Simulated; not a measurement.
# Mg2Na2Au2, r2SCAN: a self-consistent calculation at fixed positions

Program: an electronic-structure code (development build), plane waves with its own PAW datasets. The cell is a known structure type with other elements put in, at an estimated volume. It was generated, and needn't be a real material.

## Input

Lengths are in Å, energies in eV and positions fractional. Keys for the starting density, mixing and convergence are left out.

```yaml
crystal:
  lattice:
    - [4.388195, 0.0, 0.0]
    - [0.0, 4.388195, 0.0]
    - [0.0, 0.0, 7.205202]
  atoms:
    - { symbol: Mg, position: [0.0, 0.0, 0.0] }
    - { symbol: Mg, position: [0.5, 0.5, 0.0] }
    - { symbol: Na, position: [0.5, 0.0, 0.63839] }
    - { symbol: Na, position: [0.0, 0.5, 0.36161] }
    - { symbol: Au, position: [0.5, 0.0, 0.22429] }
    - { symbol: Au, position: [0.0, 0.5, 0.77571] }
kpoints:
  mp_grid: { grid: [4, 4, 3], shift: [0.0, 0.0, 0.0] }
magnetization:
  spin_polarized: false
scf:
  occupations: { method: fermi_dirac }
  lower_state_search: "off"
hamiltonian:
  pseudopotentials: { kind: paw }
  xc: r2scan
basis:
  ecutwfc: 500
```

## Result

- Free energy: -33159.2345 eV per cell, -5526.5391 eV per atom (its zero depends on the PAW datasets)
- Energy extrapolated to zero smearing: -33159.2030 eV per cell
- Valence electrons: 76
- k-points at the start of the run: 12
- Spin: not polarised

Electrons near each atom are the smooth valence density's integral over a sphere (radii in Å: Mg 1.40, Na 1.40, Au 1.40). The spheres may overlap, only waves up to 11 Å⁻¹ are summed, and the values aren't ionic charges.

| Atom | Electrons |
|---|---|
| Mg 1 | 9.04 |
| Mg 2 | 9.04 |
| Na 3 | 8.26 |
| Na 4 | 8.26 |
| Au 5 | 17.89 |
| Au 6 | 17.89 |

Long-wave Fourier components of the smooth valence density, as its integral over the cell times exp(-iG·r), in electrons:

| h k l | d, Å | Re | Im |
|---|---|---|---|
| 0 0 1 | 7.205 | 13.2 | 0.00 |
| 0 1 1 | 3.748 | 0.00 | -16.3 |
| 0 1 -1 | 3.748 | 0.00 | 16.3 |
| 1 0 1 | 3.748 | 0.00 | 16.3 |
| 1 0 -1 | 3.748 | 0.00 | -16.3 |
| 0 0 2 | 3.603 | -12.8 | 0.00 |
| 1 1 0 | 3.103 | -23.2 | 0.00 |
| 1 -1 0 | 3.103 | -23.2 | 0.00 |
| 1 1 1 | 2.850 | 18.5 | 0.00 |
| 1 1 -1 | 2.850 | 18.5 | 0.00 |
| 1 -1 1 | 2.850 | 18.5 | 0.00 |
| 1 -1 -1 | 2.850 | 18.5 | 0.00 |
| 0 1 2 | 2.784 | 0.00 | -19.7 |
| 0 1 -2 | 2.784 | 0.00 | 19.7 |

This state isn't known to be the ground state.
